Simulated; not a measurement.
# F6CoSn, r2SCAN: a self-consistent calculation at fixed positions

Program: an electronic-structure code (development build), plane waves with its own PAW datasets. The cell is strained, with displaced atoms. It was generated, and needn't be a real material.

## Input

Lengths are in Å, energies in eV and positions fractional. Keys for the starting density, mixing and convergence are left out.

```yaml
crystal:
  lattice:
    - [5.320917, -0.015221, 0.02395]
    - [-2.673641, 4.622934, 0.004627]
    - [0.030134, -3.059793, 4.766295]
  atoms:
    - { symbol: F, position: [0.430617, 0.251152, 0.25873] }
    - { symbol: F, position: [0.041505, 0.455552, 0.285993] }
    - { symbol: F, position: [0.805426, 0.841986, 0.278253] }
    - { symbol: F, position: [0.556941, 0.732622, 0.740627] }
    - { symbol: F, position: [0.016134, 0.557221, 0.773265] }
    - { symbol: F, position: [0.173554, 0.167358, 0.753956] }
    - { symbol: Co, position: [0.509965, 0.008237, 0.524947] }
    - { symbol: Sn, position: [0.999541, 0.97165, 0.008304] }
kpoints:
  mp_grid: { grid: [4, 5, 4], shift: [0.5, 0.0, 0.0] }
magnetization:
  spin_polarized: false
scf:
  occupations: { method: gaussian, width: 0.0501 }
  lower_state_search: "off"
hamiltonian:
  pseudopotentials: { kind: paw }
  xc: r2scan
basis:
  ecutwfc: 500
```

## Result

- Free energy: -16025.2089 eV per cell, -2003.1511 eV per atom (its zero depends on the PAW datasets)
- Energy extrapolated to zero smearing: -16025.1892 eV per cell
- Valence electrons: 73
- k-points at the start of the run: 40
- Spin: not polarised

Electrons near each atom are the smooth valence density's integral over a sphere (radii in Å: F 0.96, Co 1.39, Sn 1.40). The spheres may overlap, only waves up to 11 Å⁻¹ are summed, and the values aren't ionic charges.

| Atom | Electrons |
|---|---|
| F 1 | 6.68 |
| F 2 | 6.64 |
| F 3 | 6.68 |
| F 4 | 6.64 |
| F 5 | 6.67 |
| F 6 | 6.65 |
| Co 7 | 15.38 |
| Sn 8 | 12.23 |

Long-wave Fourier components of the smooth valence density, as the integral over the cell of the density times exp(-iG·r), in electrons:

| h k l | d, Å | Re | Im |
|---|---|---|---|
| 0 0 1 | 4.777 | -6.02 | 1.87 |
| 1 0 0 | 4.393 | 1.79 | -1.51 |
| 1 -1 0 | 4.393 | 2.28 | 1.18 |
| 0 1 -1 | 4.384 | 1.58 | 1.21 |
| 0 1 0 | 3.893 | 17.0 | 1.21 |
| 1 -1 1 | 3.891 | 17.0 | -5.93 |
| 1 0 -1 | 3.850 | 17.4 | 0.08 |
| 1 0 1 | 2.842 | 24.0 | -3.03 |
| 1 -1 -1 | 2.826 | 22.7 | 0.07 |
| 0 1 -2 | 2.820 | 23.5 | 7.69 |
| 1 -2 1 | 2.670 | 7.67 | -2.72 |
| 2 -1 0 | 2.660 | 5.29 | 0.96 |
| 1 1 -1 | 2.657 | 4.31 | 0.15 |
| 0 1 1 | 2.443 | -8.70 | 2.27 |

This state isn't known to be the ground state. Spin polarisation was switched off, and a magnetic state may lie much lower.
